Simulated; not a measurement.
# Au3In3Yb3, PBE: a self-consistent calculation at fixed positions

Program: an electronic-structure code (development build), plane waves with its own PAW datasets. The cell is strained, with displaced atoms. It was generated, and needn't be a real material.

## Input

Lengths are in Å, energies in eV and positions fractional. Keys for the starting density, mixing and convergence are left out.

```yaml
crystal:
  lattice:
    - [3.783271, 6.467693, 0.059672]
    - [-3.778742, 6.465078, -0.037913]
    - [0.050983, 0.006563, 3.892691]
  atoms:
    - { symbol: Au, position: [0.342761, 0.32081, 0.014474] }
    - { symbol: Au, position: [0.66193, 0.671087, 0.002552] }
    - { symbol: Au, position: [0.997035, 0.00013, 0.501923] }
    - { symbol: In, position: [0.24107, 0.75817, 0.996378] }
    - { symbol: In, position: [0.757141, 0.993556, 0.006871] }
    - { symbol: In, position: [0.997251, 0.248196, 0.002] }
    - { symbol: Yb, position: [0.578077, 0.414621, 0.491151] }
    - { symbol: Yb, position: [0.412817, 0.001088, 0.48895] }
    - { symbol: Yb, position: [0.998879, 0.585805, 0.507215] }
kpoints:
  mp_grid: { grid: [3, 3, 5], shift: [0.0, 0.5, 0.5] }
magnetization:
  spin_polarized: false
scf:
  occupations: { method: fermi_dirac }
  lower_state_search: "off"
hamiltonian:
  pseudopotentials: { kind: paw }
  xc: pbe
basis:
  ecutwfc: 420
```

## Result

- Free energy: -97631.8265 eV per cell, -10847.9807 eV per atom (its zero depends on the PAW datasets)
- Energy extrapolated to zero smearing: -97631.6295 eV per cell
- Valence electrons: 168
- k-points at the start of the run: 23
- Spin: not polarised

Electrons near each atom are the smooth valence density's integral over a sphere (radii in Å: Au 1.40, In 1.40, Yb 1.40). The spheres may overlap, only waves up to 11 Å⁻¹ are summed, and the values aren't ionic charges.

| Atom | Electrons |
|---|---|
| Au 1 | 17.99 |
| Au 2 | 17.99 |
| Au 3 | 18.18 |
| In 4 | 11.67 |
| In 5 | 11.69 |
| In 6 | 11.65 |
| Yb 7 | 22.09 |
| Yb 8 | 22.12 |
| Yb 9 | 22.09 |

Long-wave Fourier components of the smooth valence density, as its integral over the cell times exp(-iG·r), in electrons:

| h k l | d, Å | Re | Im |
|---|---|---|---|
| 1 0 0 | 6.529 | -4.83 | -0.14 |
| 0 1 0 | 6.525 | -1.98 | -0.06 |
| 1 1 0 | 6.466 | -4.22 | 1.01 |
| 0 0 1 | 3.892 | -14.5 | -3.15 |
| 1 -1 0 | 3.780 | 11.2 | -19.0 |
| 2 1 0 | 3.746 | 9.33 | 16.4 |
| 1 2 0 | 3.744 | 10.0 | -16.9 |
| 1 0 1 | 3.379 | -5.16 | 4.40 |
| 0 1 -1 | 3.373 | -1.07 | 0.82 |
| 1 1 1 | 3.339 | -4.61 | -0.61 |
| 1 1 -1 | 3.329 | -4.77 | -1.49 |
| 0 1 1 | 3.312 | -5.12 | -0.49 |
| 1 0 -1 | 3.308 | -4.18 | -2.58 |
| 2 0 0 | 3.264 | 28.6 | 2.13 |

This state isn't known to be the ground state.
